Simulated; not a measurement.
# Pr2H6, PBE: a self-consistent calculation at fixed positions

Program: an electronic-structure code (development build), plane waves with its own PAW datasets. The cell is a known structure type with other elements put in, then strained and with its atoms displaced. It was generated, and needn't be a real material.

## Input

Lengths are in Å, energies in eV and positions fractional. Keys for the starting density, mixing and convergence are left out.

```yaml
crystal:
  lattice:
    - [4.390443, 0.000966, -0.026938]
    - [0.000966, 4.335508, 0.001025]
    - [-0.026938, 0.001025, 4.41599]
  atoms:
    - { symbol: Pr, position: [0.006363, 0.922546, 0.981716] }
    - { symbol: Pr, position: [0.536029, 0.526098, 0.474326] }
    - { symbol: H, position: [0.290363, 0.961157, 0.515184] }
    - { symbol: H, position: [0.50538, 0.738114, 0.957947] }
    - { symbol: H, position: [0.71277, 0.03233, 0.5397] }
    - { symbol: H, position: [0.509622, 0.244553, 0.041465] }
    - { symbol: H, position: [0.991066, 0.534683, 0.668223] }
    - { symbol: H, position: [0.021533, 0.568417, 0.235692] }
kpoints:
  mp_grid: { grid: [4, 4, 4], shift: [0.0, 0.0, 0.0] }
magnetization:
  spin_polarized: false
scf:
  occupations: { method: fermi_dirac, width: 0.0164 }
  lower_state_search: "off"
hamiltonian:
  pseudopotentials: { kind: paw }
  xc: pbe
basis:
  ecutwfc: 420
```

## Result

- Free energy: -13965.5256 eV per cell, -1745.6907 eV per atom (its zero depends on the PAW datasets)
- Energy extrapolated to zero smearing: -13965.5046 eV per cell
- Valence electrons: 32
- k-points at the start of the run: 36
- Spin: not polarised

Electrons near each atom are the smooth valence density's integral over a sphere (radii in Å: Pr 1.40, H 0.66). The spheres may overlap, only waves up to 11 Å⁻¹ are summed, and the values aren't ionic charges.

| Atom | Electrons |
|---|---|
| Pr 1 | 10.45 |
| Pr 2 | 10.43 |
| H 3 | 0.64 |
| H 4 | 0.67 |
| H 5 | 0.65 |
| H 6 | 0.62 |
| H 7 | 0.67 |
| H 8 | 0.71 |

Long-wave Fourier components of the smooth valence density, as its integral over the cell times exp(-iG·r), in electrons:

| h k l | d, Å | Re | Im |
|---|---|---|---|
| 0 0 1 | 4.416 | -0.33 | -0.18 |
| 1 0 0 | 4.390 | -0.23 | 1.61 |
| 0 1 0 | 4.335 | -0.86 | 5.93 |
| 1 0 -1 | 3.133 | 10.2 | -2.98 |
| 1 0 1 | 3.095 | 9.90 | -0.01 |
| 0 1 1 | 3.094 | 9.16 | 3.46 |
| 0 1 -1 | 3.093 | 9.90 | -0.15 |
| 1 1 0 | 3.086 | 9.20 | 0.85 |
| 1 -1 0 | 3.084 | 8.61 | -3.76 |
| 1 -1 -1 | 2.539 | 0.55 | -1.58 |
| 1 1 -1 | 2.539 | 0.15 | 3.66 |
| 1 1 1 | 2.519 | 0.27 | 3.18 |
| 1 -1 1 | 2.518 | -0.02 | -2.02 |
| 0 0 2 | 2.208 | 7.22 | 0.74 |

This state isn't known to be the ground state.
